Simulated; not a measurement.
# Ti2Pt2, PBE: a self-consistent calculation at fixed positions

Program: an electronic-structure code (development build), plane waves with its own PAW datasets. The cell is a known structure type with other elements put in, then strained and with its atoms displaced. It was generated, and needn't be a real material.

## Input

Lengths are in Å, energies in eV and positions fractional. Keys for the starting density, mixing and convergence are left out.

```yaml
crystal:
  lattice:
    - [2.692555, 0.069402, -0.045795]
    - [0.069402, 2.513901, 0.014871]
    - [-0.141203, 0.045853, 7.927334]
  atoms:
    - { symbol: Ti, position: [0.024006, 0.511429, 0.608599] }
    - { symbol: Ti, position: [0.475442, 0.002975, 0.393611] }
    - { symbol: Pt, position: [0.995935, 0.466765, 0.136517] }
    - { symbol: Pt, position: [0.479627, 0.988003, 0.869852] }
kpoints:
  mp_grid: { grid: [7, 7, 3], shift: [0.0, 0.5, 0.0] }
magnetization:
  spin_polarized: false
scf:
  occupations: { method: cold, width: 0.0322 }
  lower_state_search: "off"
hamiltonian:
  pseudopotentials: { kind: paw }
  xc: pbe
basis:
  ecutwfc: 420
```

## Result

- Free energy: -30045.1523 eV per cell, -7511.2881 eV per atom (its zero depends on the PAW datasets)
- Energy extrapolated to zero smearing: -30045.1522 eV per cell
- Valence electrons: 60
- k-points at the start of the run: 74
- Spin: not polarised

Electrons near each atom are the smooth valence density's integral over a sphere (radii in Å: Ti 1.40, Pt 1.40). The spheres may overlap, only waves up to 11 Å⁻¹ are summed, and the values aren't ionic charges.

| Atom | Electrons |
|---|---|
| Ti 1 | 11.69 |
| Ti 2 | 11.72 |
| Pt 3 | 17.39 |
| Pt 4 | 17.38 |

Long-wave Fourier components of the smooth valence density, as its integral over the cell times exp(-iG·r), in electrons:

| h k l | d, Å | Re | Im |
|---|---|---|---|
| 0 0 1 | 7.923 | 4.98 | -0.33 |
| 0 0 2 | 3.962 | 1.11 | 0.06 |
| 1 0 0 | 2.688 | 0.08 | -3.05 |
| 0 0 3 | 2.641 | -9.76 | 0.81 |
| 1 0 -1 | 2.574 | -1.21 | 6.62 |
| 1 0 1 | 2.519 | 0.85 | -4.71 |
| 0 1 0 | 2.511 | 0.19 | -0.86 |
| 0 1 1 | 2.403 | -1.85 | 3.98 |
| 0 1 -1 | 2.385 | 2.41 | -5.81 |
| 1 0 -2 | 2.262 | -1.97 | 25.8 |
| 1 0 2 | 2.189 | 0.40 | -25.3 |
| 0 1 2 | 2.134 | -0.83 | 24.3 |
| 0 1 -2 | 2.108 | 2.16 | -23.4 |
| 0 0 4 | 1.981 | -20.7 | 1.21 |

This state isn't known to be the ground state.
